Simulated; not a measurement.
# Tb4Ga10, PBE: a self-consistent calculation at fixed positions

Program: an electronic-structure code (development build), plane waves with its own PAW datasets. The cell is disordered. It was generated, and needn't be a real material.

## Input

Lengths are in Å, energies in eV and positions fractional. Keys for the starting density, mixing and convergence are left out.

```yaml
crystal:
  lattice:
    - [7.47618, -0.239133, -0.017141]
    - [-1.057657, 6.219827, -0.112851]
    - [-0.640205, -0.200845, 6.676811]
  atoms:
    - { symbol: Tb, position: [0.083772, 0.166837, 0.58287] }
    - { symbol: Tb, position: [0.25913, 0.065734, 0.144883] }
    - { symbol: Tb, position: [0.391251, 0.533454, 0.888352] }
    - { symbol: Tb, position: [0.704718, 0.333807, 0.242735] }
    - { symbol: Ga, position: [0.697489, 0.209646, 0.665371] }
    - { symbol: Ga, position: [0.102191, 0.669589, 0.558308] }
    - { symbol: Ga, position: [0.671483, 0.778728, 0.638113] }
    - { symbol: Ga, position: [0.508358, 0.77429, 0.283931] }
    - { symbol: Ga, position: [0.783698, 0.710098, 0.985794] }
    - { symbol: Ga, position: [0.396644, 0.945865, 0.581709] }
    - { symbol: Ga, position: [0.853659, 0.799496, 0.346296] }
    - { symbol: Ga, position: [0.986809, 0.486794, 0.858008] }
    - { symbol: Ga, position: [0.149874, 0.593025, 0.201696] }
    - { symbol: Ga, position: [0.892593, 0.106742, 0.959169] }
kpoints:
  mp_grid: { grid: [3, 3, 3], shift: [0.0, 0.0, 0.0] }
magnetization:
  spin_polarized: false
scf:
  occupations: { method: fermi_dirac }
  lower_state_search: "off"
hamiltonian:
  pseudopotentials: { kind: paw }
  xc: pbe
basis:
  ecutwfc: 420
```

## Result

- Free energy: -77586.4328 eV per cell, -5541.8881 eV per atom (its zero depends on the PAW datasets)
- Energy extrapolated to zero smearing: -77584.7902 eV per cell
- Valence electrons: 206
- k-points at the start of the run: 14
- Spin: not polarised

Electrons near each atom are the smooth valence density's integral over a sphere (radii in Å: Tb 1.40, Ga 1.40). The spheres may overlap, only waves up to 11 Å⁻¹ are summed, and the values aren't ionic charges.

| Atom | Electrons |
|---|---|
| Tb 1 | 16.95 |
| Tb 2 | 16.86 |
| Tb 3 | 16.93 |
| Tb 4 | 16.87 |
| Ga 5 | 12.09 |
| Ga 6 | 12.21 |
| Ga 7 | 12.21 |
| Ga 8 | 12.17 |
| Ga 9 | 12.30 |
| Ga 10 | 12.22 |
| Ga 11 | 12.29 |
| Ga 12 | 12.30 |
| Ga 13 | 12.08 |
| Ga 14 | 12.17 |

Long-wave Fourier components of the smooth valence density, as its integral over the cell times exp(-iG·r), in electrons:

| h k l | d, Å | Re | Im |
|---|---|---|---|
| 1 0 0 | 7.290 | 12.5 | 8.27 |
| 0 0 1 | 6.670 | -0.78 | -0.82 |
| 0 1 0 | 6.176 | -0.47 | 15.1 |
| 1 -1 0 | 5.269 | -5.22 | 9.59 |
| 1 0 -1 | 5.201 | 3.74 | -4.60 |
| 1 0 1 | 4.682 | -0.81 | 7.02 |
| 0 1 -1 | 4.653 | -31.6 | -3.11 |
| 0 1 1 | 4.419 | -13.4 | -11.3 |
| 1 1 0 | 4.301 | -4.50 | -13.3 |
| 1 -1 -1 | 4.200 | 37.4 | 0.80 |
| 1 -1 1 | 4.072 | -10.7 | 4.97 |
| 1 1 -1 | 3.788 | 12.3 | 6.87 |
| 2 0 0 | 3.645 | -15.8 | -4.03 |
| 1 1 1 | 3.463 | 4.73 | 2.99 |

This state isn't known to be the ground state.
